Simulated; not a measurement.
# VK3O8C, a composed functional: a self-consistent calculation at fixed positions

Program: an electronic-structure code (development build), plane waves with its own PAW datasets. The cell is strained, with displaced atoms. It was generated, and needn't be a real material.

## Input

Lengths are in Å, energies in eV and positions fractional. Keys for the starting density, mixing and convergence are left out.

```yaml
crystal:
  lattice:
    - [4.66467961, 4.69030359, 0.1130518]
    - [4.61258296, -4.6398712, 0.19202817]
    - [2.97576998, 0.05699654, -4.80781664]
  atoms:
    - { symbol: V, position: [0.41704012, 0.41949625, 0.79701672] }
    - { symbol: K, position: [0.00500294, 0.00347188, 0.71531071] }
    - { symbol: K, position: [0.76963844, 0.33588748, 0.15863625] }
    - { symbol: K, position: [0.33461778, 0.77129949, 0.15446875] }
    - { symbol: O, position: [0.30888075, 0.31019299, 0.14171312] }
    - { symbol: O, position: [0.66537474, 0.66871746, 0.72119351] }
    - { symbol: O, position: [0.66649488, 0.66411055, 0.33673552] }
    - { symbol: O, position: [0.92503054, 0.91729506, 0.30411721] }
    - { symbol: O, position: [0.44271412, 0.16706285, 0.70216485] }
    - { symbol: O, position: [0.16470486, 0.44495339, 0.70515664] }
    - { symbol: O, position: [0.64384235, 0.22750546, 0.73749302] }
    - { symbol: O, position: [0.23411917, 0.64676353, 0.72819549] }
    - { symbol: C, position: [0.75466508, 0.75509473, 0.44435319] }
kpoints:
  mp_grid: { grid: [3, 3, 4], shift: [0.5, 0.5, 0.5] }
magnetization:
  spin_polarized: false
scf:
  occupations: { method: fermi_dirac, width: 0.0364 }
  lower_state_search: "off"
hamiltonian:
  pseudopotentials: { kind: paw }
  xc:
    exchange: { pbe: { weight: 1.0, kappa: 0.685, mu: 0.1845 } }
    correlation: pbe
basis:
  ecutwfc: 420
```

## Result

- Free energy: -12248.8193 eV per cell, -942.2169 eV per atom (its zero depends on the PAW datasets)
- Energy extrapolated to zero smearing: -12248.8193 eV per cell
- Valence electrons: 92
- k-points at the start of the run: 18
- Spin: not polarised

Electrons near each atom are the smooth valence density's integral over a sphere (radii in Å: V 1.40, K 1.40, O 0.95, C 1.06). The spheres may overlap, only waves up to 11 Å⁻¹ are summed, and the values aren't ionic charges.

| Atom | Electrons |
|---|---|
| V 1 | 13.76 |
| K 2 | 7.81 |
| K 3 | 7.83 |
| K 4 | 7.83 |
| O 5 | 5.61 |
| O 6 | 5.84 |
| O 7 | 5.99 |
| O 8 | 5.83 |
| O 9 | 5.64 |
| O 10 | 5.67 |
| O 11 | 5.63 |
| O 12 | 5.67 |
| C 13 | 5.68 |

Long-wave Fourier components of the smooth valence density, as its integral over the cell times exp(-iG·r), in electrons:

| h k l | d, Å | Re | Im |
|---|---|---|---|
| 1 0 0 | 6.096 | -13.0 | -2.46 |
| 0 1 0 | 6.092 | -13.0 | -1.82 |
| 0 0 1 | 4.902 | 0.04 | 16.5 |
| 1 0 1 | 4.849 | 6.36 | -17.2 |
| 0 1 1 | 4.764 | 6.24 | -16.9 |
| 1 -1 0 | 4.664 | 18.2 | -0.12 |
| 1 1 1 | 4.349 | -12.3 | 2.43 |
| 1 1 0 | 4.024 | 11.9 | 12.8 |
| 1 -1 1 | 3.409 | -7.66 | 4.50 |
| 1 -1 -1 | 3.351 | -6.32 | -4.21 |
| 0 1 -1 | 3.278 | -14.3 | -0.62 |
| 1 0 -1 | 3.253 | -14.7 | 0.04 |
| 2 0 1 | 3.207 | 7.66 | 21.7 |
| 0 2 1 | 3.156 | 8.30 | 21.7 |

This state isn't known to be the ground state.
